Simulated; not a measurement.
# Ru8Br8, LDA: a self-consistent calculation at fixed positions

Program: an electronic-structure code (development build), plane waves with its own PAW datasets. The cell is a slab in vacuum. It was generated, and needn't be a real material.

## Input

Lengths are in Å, energies in eV and positions fractional. Keys for the starting density, mixing and convergence are left out.

```yaml
crystal:
  lattice:
    - [5.364578, 0.0, 0.0]
    - [0.006512, -3.793495, 0.0]
    - [0.0, 0.0, 23.442242]
  atoms:
    - { symbol: Ru, position: [0.75473, 0.243367, 0.041653] }
    - { symbol: Ru, position: [0.252067, 0.75033, 0.123298] }
    - { symbol: Ru, position: [0.743397, 0.242063, 0.202896] }
    - { symbol: Ru, position: [0.252186, 0.734373, 0.284315] }
    - { symbol: Ru, position: [0.758063, 0.232315, 0.365701] }
    - { symbol: Ru, position: [0.248608, 0.738315, 0.447801] }
    - { symbol: Ru, position: [0.743101, 0.225711, 0.532218] }
    - { symbol: Ru, position: [0.252423, 0.74003, 0.611915] }
    - { symbol: Br, position: [0.255544, 0.245567, 0.042398] }
    - { symbol: Br, position: [0.751551, 0.745534, 0.121314] }
    - { symbol: Br, position: [0.238285, 0.23982, 0.202438] }
    - { symbol: Br, position: [0.745483, 0.739773, 0.285634] }
    - { symbol: Br, position: [0.240374, 0.232883, 0.365762] }
    - { symbol: Br, position: [0.751227, 0.727581, 0.44906] }
    - { symbol: Br, position: [0.250302, 0.221983, 0.531597] }
    - { symbol: Br, position: [0.750735, 0.716891, 0.611703] }
kpoints:
  mp_grid: { grid: [4, 5, 1], shift: [0.0, 0.0, 0.0] }
magnetization:
  spin_polarized: false
scf:
  occupations: { method: fermi_dirac }
  lower_state_search: "off"
hamiltonian:
  pseudopotentials: { kind: paw }
  xc: lda
basis:
  ecutwfc: 420
```

## Result

- Free energy: -67595.1463 eV per cell, -4224.6966 eV per atom (its zero depends on the PAW datasets)
- Energy extrapolated to zero smearing: -67594.5295 eV per cell
- Valence electrons: 184
- k-points at the start of the run: 11
- Spin: not polarised

Electrons near each atom are the smooth valence density's integral over a sphere (radii in Å: Ru 1.40, Br 1.40). The spheres may overlap, only waves up to 11 Å⁻¹ are summed, and the values aren't ionic charges.

| Atom | Electrons |
|---|---|
| Ru 1 | 14.77 |
| Ru 2 | 14.91 |
| Ru 3 | 14.91 |
| Ru 4 | 14.91 |
| Ru 5 | 14.92 |
| Ru 6 | 14.89 |
| Ru 7 | 14.89 |
| Ru 8 | 14.77 |
| Br 9 | 6.07 |
| Br 10 | 6.17 |
| Br 11 | 6.20 |
| Br 12 | 6.18 |
| Br 13 | 6.18 |
| Br 14 | 6.16 |
| Br 15 | 6.16 |
| Br 16 | 6.07 |

Long-wave Fourier components of the smooth valence density, as its integral over the cell times exp(-iG·r), in electrons:

| h k l | d, Å | Re | Im |
|---|---|---|---|
| 0 0 1 | 23.442 | -36.3 | -70.7 |
| 0 0 2 | 11.721 | 20.3 | -31.2 |
| 0 0 3 | 7.814 | -3.99 | 0.01 |
| 0 0 4 | 5.861 | -8.64 | -20.8 |
| 1 0 0 | 5.365 | -0.03 | -0.03 |
| 1 0 1 | 5.229 | 3.26 | 6.18 |
| 1 0 -1 | 5.229 | -3.16 | 7.19 |
| 1 0 2 | 4.878 | -3.97 | 7.78 |
| 1 0 -2 | 4.878 | 4.12 | 4.92 |
| 0 0 5 | 4.688 | 9.46 | -8.77 |
| 1 0 3 | 4.423 | 2.54 | -0.91 |
| 1 0 -3 | 4.423 | -0.10 | 2.15 |
| 1 0 4 | 3.957 | 4.96 | 12.8 |
| 1 0 -4 | 3.957 | -7.04 | 12.3 |

This state isn't known to be the ground state.
